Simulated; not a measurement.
# Ba4Sb4Cd2, PBE: a self-consistent calculation at fixed positions

Program: an electronic-structure code (development build), plane waves with its own PAW datasets. The cell is a known structure type with other elements put in, at an estimated volume. It was generated, and needn't be a real material.

## Input

Lengths are in Å, energies in eV and positions fractional. Keys for the starting density, mixing and convergence are left out.

```yaml
crystal:
  lattice:
    - [0.0, 0.0, 7.193989]
    - [7.304385, -3.717003, 3.596995]
    - [7.304385, 3.717003, -3.596995]
  atoms:
    - { symbol: Ba, position: [0.29777, 0.06494, 0.66048] }
    - { symbol: Ba, position: [0.70223, 0.93506, 0.33952] }
    - { symbol: Ba, position: [0.20223, 0.66048, 0.06494] }
    - { symbol: Ba, position: [0.79777, 0.33952, 0.93506] }
    - { symbol: Sb, position: [0.29336, 0.81765, 0.40437] }
    - { symbol: Sb, position: [0.70664, 0.18235, 0.59563] }
    - { symbol: Sb, position: [0.20664, 0.40437, 0.81765] }
    - { symbol: Sb, position: [0.79336, 0.59563, 0.18235] }
    - { symbol: Cd, position: [0.25, 0.5, 0.5] }
    - { symbol: Cd, position: [0.75, 0.5, 0.5] }
kpoints:
  mp_grid: { grid: [4, 3, 3], shift: [0.5, 0.5, 0.5] }
magnetization:
  spin_polarized: false
scf:
  occupations: { method: fermi_dirac }
  lower_state_search: "off"
hamiltonian:
  pseudopotentials: { kind: paw }
  xc: pbe
basis:
  ecutwfc: 420
```

## Result

- Free energy: -66253.6955 eV per cell, -6625.3695 eV per atom (its zero depends on the PAW datasets)
- Energy extrapolated to zero smearing: -66253.6898 eV per cell
- Valence electrons: 140
- k-points at the start of the run: 12
- Spin: not polarised

Electrons near each atom are the smooth valence density's integral over a sphere (radii in Å: Ba 1.40, Sb 1.40, Cd 1.40). The spheres may overlap, only waves up to 11 Å⁻¹ are summed, and the values aren't ionic charges.

| Atom | Electrons |
|---|---|
| Ba 1 | 7.34 |
| Ba 2 | 7.34 |
| Ba 3 | 7.34 |
| Ba 4 | 7.34 |
| Sb 5 | 13.17 |
| Sb 6 | 13.17 |
| Sb 7 | 13.17 |
| Sb 8 | 13.17 |
| Cd 9 | 18.83 |
| Cd 10 | 18.83 |

Long-wave Fourier components of the smooth valence density, as its integral over the cell times exp(-iG·r), in electrons:

| h k l | d, Å | Re | Im |
|---|---|---|---|
| 0 1 1 | 7.304 | 41.7 | 0.00 |
| 0 0 1 | 6.625 | -41.6 | 0.00 |
| 0 1 0 | 6.625 | -41.6 | 0.00 |
| 1 1 1 | 4.220 | -22.3 | 0.00 |
| 1 -1 -1 | 4.220 | 22.3 | 0.00 |
| 1 0 -2 | 4.220 | -22.3 | 0.00 |
| 1 2 0 | 4.220 | 22.3 | 0.00 |
| 0 1 2 | 4.074 | -30.7 | 0.00 |
| 0 2 1 | 4.074 | -30.7 | 0.00 |
| 0 1 -1 | 3.717 | -21.1 | 0.00 |
| 0 2 2 | 3.652 | -26.3 | 0.00 |
| 2 1 -1 | 3.597 | 29.3 | 0.00 |
| 0 0 2 | 3.313 | 24.8 | 0.00 |
| 0 2 0 | 3.313 | 24.8 | 0.00 |

This state isn't known to be the ground state.
